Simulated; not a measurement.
# Hf8Zn15Cd, a composed functional: a self-consistent calculation at fixed positions

Program: an electronic-structure code (development build), plane waves with its own PAW datasets. The cell is a crystal's, with a point defect. It was generated, and needn't be a real material.

## Input

Lengths are in Å, energies in eV and positions fractional. Keys for the starting density, mixing and convergence are left out.

```yaml
crystal:
  lattice:
    - [-3.550027, 3.6868, 7.183601]
    - [3.807101, -3.660691, 7.299083]
    - [3.711913, 3.707094, 0.070796]
  atoms:
    - { symbol: Hf, position: [0.998477, 0.997495, 0.994409] }
    - { symbol: Hf, position: [0.992442, 0.504776, 0.501735] }
    - { symbol: Hf, position: [0.496855, 7.3e-05, 0.491235] }
    - { symbol: Hf, position: [0.487754, 0.502756, 0.992529] }
    - { symbol: Hf, position: [0.132605, 0.121627, 0.496749] }
    - { symbol: Hf, position: [0.125337, 0.622718, 0.973999] }
    - { symbol: Hf, position: [0.624193, 0.123921, 0.978741] }
    - { symbol: Hf, position: [0.625524, 0.631366, 0.497541] }
    - { symbol: Zn, position: [0.295534, 0.317821, 0.257359] }
    - { symbol: Zn, position: [0.312002, 0.819011, 0.757661] }
    - { symbol: Zn, position: [0.81037, 0.320562, 0.76048] }
    - { symbol: Zn, position: [0.81416, 0.800217, 0.255652] }
    - { symbol: Zn, position: [0.062386, 0.318372, 0.013534] }
    - { symbol: Zn, position: [0.073362, 0.800639, 0.500966] }
    - { symbol: Zn, position: [0.554185, 0.305626, 0.498128] }
    - { symbol: Cd, position: [0.553696, 0.814998, 0.990797] }
    - { symbol: Zn, position: [0.31888, 0.298621, 0.758976] }
    - { symbol: Zn, position: [0.300665, 0.831739, 0.268154] }
    - { symbol: Zn, position: [0.804723, 0.312503, 0.2609] }
    - { symbol: Zn, position: [0.797729, 0.824542, 0.760235] }
    - { symbol: Zn, position: [0.315942, 0.064592, 0.017663] }
    - { symbol: Zn, position: [0.312466, 0.563374, 0.498209] }
    - { symbol: Zn, position: [0.81037, 0.065902, 0.51871] }
    - { symbol: Zn, position: [0.804205, 0.564523, 0.995824] }
kpoints:
  mp_grid: { grid: [2, 2, 4], shift: [0.5, 0.5, 0.0] }
magnetization:
  spin_polarized: false
scf:
  occupations: { method: fermi_dirac }
  lower_state_search: "off"
hamiltonian:
  pseudopotentials: { kind: paw }
  xc: { exchange: { slater: 0.42, rpw86: 0.58 }, correlation: pbe }
basis:
  ecutwfc: 420
```

## Result

- Free energy: -182578.1730 eV per cell, -7607.4239 eV per atom (its zero depends on the PAW datasets)
- Energy extrapolated to zero smearing: -182577.7854 eV per cell
- Valence electrons: 408
- k-points at the start of the run: 8
- Spin: not polarised

Electrons near each atom are the smooth valence density's integral over a sphere (radii in Å: Hf 1.40, Zn 1.40, Cd 1.40). The spheres may overlap, only waves up to 11 Å⁻¹ are summed, and the values aren't ionic charges.

| Atom | Electrons |
|---|---|
| Hf 1 | 23.90 |
| Hf 2 | 23.92 |
| Hf 3 | 23.98 |
| Hf 4 | 23.91 |
| Hf 5 | 23.93 |
| Hf 6 | 23.93 |
| Hf 7 | 23.93 |
| Hf 8 | 23.94 |
| Zn 9 | 11.60 |
| Zn 10 | 11.63 |
| Zn 11 | 11.52 |
| Zn 12 | 11.55 |
| Zn 13 | 11.55 |
| Zn 14 | 11.55 |
| Zn 15 | 11.55 |
| Cd 16 | 19.27 |
| Zn 17 | 11.61 |
| Zn 18 | 11.65 |
| Zn 19 | 11.50 |
| Zn 20 | 11.63 |
| Zn 21 | 11.66 |
| Zn 22 | 11.53 |
| Zn 23 | 11.51 |
| Zn 24 | 11.58 |

Long-wave Fourier components of the smooth valence density, as its integral over the cell times exp(-iG·r), in electrons:

| h k l | d, Å | Re | Im |
|---|---|---|---|
| 0 1 0 | 8.535 | 4.99 | 8.58 |
| 1 0 0 | 8.356 | -9.60 | -0.80 |
| 1 1 0 | 7.238 | -10.1 | -5.78 |
| 0 0 1 | 5.245 | 5.89 | 6.99 |
| 1 -1 0 | 5.198 | -3.09 | 3.60 |
| 0 1 1 | 4.502 | -0.37 | 4.48 |
| 1 0 1 | 4.473 | -9.16 | 0.78 |
| 0 1 -1 | 4.435 | 3.53 | 4.66 |
| 1 2 0 | 4.415 | 5.38 | -7.82 |
| 1 0 -1 | 4.412 | -1.97 | 4.17 |
| 2 1 0 | 4.340 | 6.62 | 1.34 |
| 1 1 1 | 4.303 | 16.1 | 29.3 |
| 0 2 0 | 4.267 | 24.5 | -24.3 |
| 1 1 -1 | 4.193 | 32.1 | 21.1 |

This state isn't known to be the ground state.
